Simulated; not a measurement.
# Sb3Rh6, PBE: a self-consistent calculation at fixed positions

Program: an electronic-structure code (development build), plane waves with its own PAW datasets. The cell is a crystal's, with a point defect. It was generated, and needn't be a real material.

## Input

Lengths are in Å, energies in eV and positions fractional. Keys for the starting density, mixing and convergence are left out.

```yaml
crystal:
  lattice:
    - [3.303413, 5.687137, -0.01049]
    - [-3.268063, 5.666728, -0.01202]
    - [0.00088, -0.007476, 3.783273]
  atoms:
    - { symbol: Sb, position: [0.32689, 0.338419, 0.010187] }
    - { symbol: Rh, position: [0.68161, 0.668199, 0.984486] }
    - { symbol: Rh, position: [0.416498, 0.585109, 0.495067] }
    - { symbol: Rh, position: [0.590815, 0.999533, 0.508932] }
    - { symbol: Rh, position: [0.987618, 0.395359, 0.512242] }
    - { symbol: Sb, position: [0.741117, 0.26052, 0.025325] }
    - { symbol: Rh, position: [0.258966, 0.994313, 0.994183] }
    - { symbol: Rh, position: [0.999874, 0.747841, 0.982232] }
    - { symbol: Sb, position: [0.993019, 0.007331, 0.493821] }
kpoints:
  mp_grid: { grid: [3, 3, 5], shift: [0.5, 0.0, 0.5] }
magnetization:
  spin_polarized: false
scf:
  occupations: { method: fermi_dirac }
  lower_state_search: "off"
hamiltonian:
  pseudopotentials: { kind: paw }
  xc: pbe
basis:
  ecutwfc: 420
```

## Result

- Free energy: -57865.8649 eV per cell, -6429.5405 eV per atom (its zero depends on the PAW datasets)
- Energy extrapolated to zero smearing: -57865.7005 eV per cell
- Valence electrons: 147
- k-points at the start of the run: 23
- Spin: not polarised

Electrons near each atom are the smooth valence density's integral over a sphere (radii in Å: Sb 1.40, Rh 1.40). The spheres may overlap, only waves up to 11 Å⁻¹ are summed, and the values aren't ionic charges.

| Atom | Electrons |
|---|---|
| Sb 1 | 13.57 |
| Rh 2 | 16.53 |
| Rh 3 | 16.26 |
| Rh 4 | 16.28 |
| Rh 5 | 16.36 |
| Sb 6 | 13.71 |
| Rh 7 | 16.56 |
| Rh 8 | 16.66 |
| Sb 9 | 13.90 |

Long-wave Fourier components of the smooth valence density, as its integral over the cell times exp(-iG·r), in electrons:

| h k l | d, Å | Re | Im |
|---|---|---|---|
| 1 0 0 | 5.703 | 3.31 | 2.36 |
| 1 1 0 | 5.677 | 0.88 | -3.46 |
| 0 1 0 | 5.672 | 2.74 | 2.99 |
| 0 0 1 | 3.783 | 10.1 | 1.64 |
| 2 1 0 | 3.288 | 5.05 | -4.06 |
| 1 -1 0 | 3.286 | 6.11 | -0.98 |
| 1 2 0 | 3.271 | 0.72 | 0.23 |
| 1 0 -1 | 3.155 | 0.05 | -3.27 |
| 1 1 -1 | 3.154 | -5.92 | 4.11 |
| 0 1 -1 | 3.151 | 1.64 | 5.62 |
| 1 0 1 | 3.150 | -0.36 | -0.45 |
| 0 1 1 | 3.144 | -5.28 | 5.93 |
| 1 1 1 | 3.142 | -4.38 | -3.29 |
| 2 0 0 | 2.851 | 8.11 | 1.29 |

This state isn't known to be the ground state.
